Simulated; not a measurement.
# SrFe2As2, a composed functional: a self-consistent calculation at fixed positions

Program: an electronic-structure code (development build), plane waves with its own PAW datasets. The cell is strained, with displaced atoms. It was generated, and needn't be a real material.

## Input

Lengths are in Å, energies in eV and positions fractional. Keys for the starting density, mixing and convergence are left out.

```yaml
crystal:
  lattice:
    - [-2.689269, 2.706274, -0.021816]
    - [0.069372, 2.727791, 6.05049]
    - [2.7329, 2.750385, 0.021332]
  atoms:
    - { symbol: Sr, position: [0.00384, 0.006879, 0.983227] }
    - { symbol: Fe, position: [0.752301, 0.489183, 0.251572] }
    - { symbol: Fe, position: [0.241708, 0.500189, 0.759414] }
    - { symbol: As, position: [0.630901, 0.716165, 0.648531] }
    - { symbol: As, position: [0.3724, 0.281178, 0.355749] }
kpoints:
  mp_grid: { grid: [5, 3, 5], shift: [0.0, 0.0, 0.5] }
magnetization:
  spin_polarized: false
scf:
  occupations: { method: fermi_dirac }
  lower_state_search: "off"
hamiltonian:
  pseudopotentials: { kind: paw }
  xc: { exchange: r2scan, correlation: pbe }
basis:
  ecutwfc: 500
```

## Result

- Free energy: -22255.3018 eV per cell, -4451.0604 eV per atom (its zero depends on the PAW datasets)
- Energy extrapolated to zero smearing: -22255.2348 eV per cell
- Valence electrons: 72
- k-points at the start of the run: 38
- Spin: not polarised

Electrons near each atom are the smooth valence density's integral over a sphere (radii in Å: Sr 1.40, Fe 1.40, As 1.40). The spheres may overlap, only waves up to 11 Å⁻¹ are summed, and the values aren't ionic charges.

| Atom | Electrons |
|---|---|
| Sr 1 | 8.06 |
| Fe 2 | 16.11 |
| Fe 3 | 16.10 |
| As 4 | 14.51 |
| As 5 | 14.60 |

Long-wave Fourier components of the smooth valence density, as its integral over the cell times exp(-iG·r), in electrons:

| h k l | d, Å | Re | Im |
|---|---|---|---|
| 0 1 0 | 6.050 | -26.8 | -1.37 |
| 0 1 1 | 3.704 | -10.8 | 0.45 |
| 0 0 1 | 3.680 | -7.49 | 0.77 |
| 1 0 0 | 3.650 | -9.08 | 0.03 |
| 1 1 0 | 3.627 | -7.24 | -0.35 |
| 0 2 0 | 3.025 | 8.83 | 0.83 |
| 0 2 1 | 2.811 | 23.1 | 0.21 |
| 1 -1 0 | 2.788 | 18.9 | -0.21 |
| 0 1 -1 | 2.780 | 21.5 | -0.23 |
| 1 2 0 | 2.756 | 20.7 | -0.42 |
| 1 1 1 | 2.728 | 1.36 | -0.53 |
| 1 0 -1 | 2.711 | 1.26 | -1.62 |
| 1 -1 -1 | 2.488 | 22.2 | 0.11 |
| 1 0 1 | 2.487 | 21.1 | 0.04 |

This state isn't known to be the ground state.
